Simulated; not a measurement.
# Ba2Mn2N8, r2SCAN: a self-consistent calculation at fixed positions

Program: an electronic-structure code (development build), plane waves with its own PAW datasets. The cell is a known structure type with other elements put in, at an estimated volume. It was generated, and needn't be a real material.

## Input

Lengths are in Å, energies in eV and positions fractional. Keys for the starting density, mixing and convergence are left out.

```yaml
crystal:
  lattice:
    - [4.086314, 0.0, 0.0]
    - [2.043157, -7.31228, 0.0]
    - [0.0, 0.0, -5.812338]
  atoms:
    - { symbol: Ba, position: [0.84416, 0.31168, 0.5459] }
    - { symbol: Ba, position: [0.15584, 0.68832, 0.0459] }
    - { symbol: Mn, position: [0.4159, 0.1682, 0.0] }
    - { symbol: Mn, position: [0.5841, 0.8318, 0.5] }
    - { symbol: "N", position: [0.3366, 0.3268, 0.279] }
    - { symbol: "N", position: [0.6634, 0.6732, 0.779] }
    - { symbol: "N", position: [0.3009, 0.3982, 0.804] }
    - { symbol: "N", position: [0.6991, 0.6018, 0.304] }
    - { symbol: "N", position: [0.4632, 0.0736, 0.6625] }
    - { symbol: "N", position: [0.5368, 0.9264, 0.1625] }
    - { symbol: "N", position: [0.9216, 0.1568, 0.981] }
    - { symbol: "N", position: [0.0784, 0.8432, 0.481] }
kpoints:
  mp_grid: { grid: [5, 3, 3], shift: [0.0, 0.5, 0.0] }
magnetization:
  spin_polarized: false
scf:
  occupations: { method: fermi_dirac, width: 0.0198 }
  lower_state_search: "off"
hamiltonian:
  pseudopotentials: { kind: paw }
  xc: r2scan
basis:
  ecutwfc: 500
```

## Result

- Free energy: -22799.9282 eV per cell, -1899.9940 eV per atom (its zero depends on the PAW datasets)
- Energy extrapolated to zero smearing: -22799.9215 eV per cell
- Valence electrons: 90
- k-points at the start of the run: 16
- Spin: not polarised

Electrons near each atom are the smooth valence density's integral over a sphere (radii in Å: Ba 1.40, Mn 1.40, N 1.02). The spheres may overlap, only waves up to 11 Å⁻¹ are summed, and the values aren't ionic charges.

| Atom | Electrons |
|---|---|
| Ba 1 | 7.48 |
| Ba 2 | 7.48 |
| Mn 3 | 15.04 |
| Mn 4 | 15.04 |
| N 5 | 4.48 |
| N 6 | 4.48 |
| N 7 | 4.50 |
| N 8 | 4.50 |
| N 9 | 4.52 |
| N 10 | 4.52 |
| N 11 | 4.47 |
| N 12 | 4.47 |

Long-wave Fourier components of the smooth valence density, as its integral over the cell times exp(-iG·r), in electrons:

| h k l | d, Å | Re | Im |
|---|---|---|---|
| 0 1 0 | 7.312 | 9.13 | 0.00 |
| 0 1 1 | 4.550 | 4.60 | -16.2 |
| 0 1 -1 | 4.550 | -4.60 | -16.2 |
| 1 0 0 | 3.936 | -21.9 | 0.00 |
| 1 1 0 | 3.936 | -21.9 | 0.00 |
| 0 2 0 | 3.656 | -18.9 | 0.00 |
| 1 0 1 | 3.259 | -0.50 | -14.0 |
| 1 0 -1 | 3.259 | 0.50 | -14.0 |
| 1 1 1 | 3.259 | 0.50 | 14.0 |
| 1 1 -1 | 3.259 | -0.50 | 14.0 |
| 1 2 0 | 3.132 | 0.91 | 0.00 |
| 1 -1 0 | 3.132 | 0.92 | 0.00 |
| 0 2 1 | 3.095 | 3.24 | -24.9 |
| 0 2 -1 | 3.095 | -3.24 | -24.9 |

This state isn't known to be the ground state.
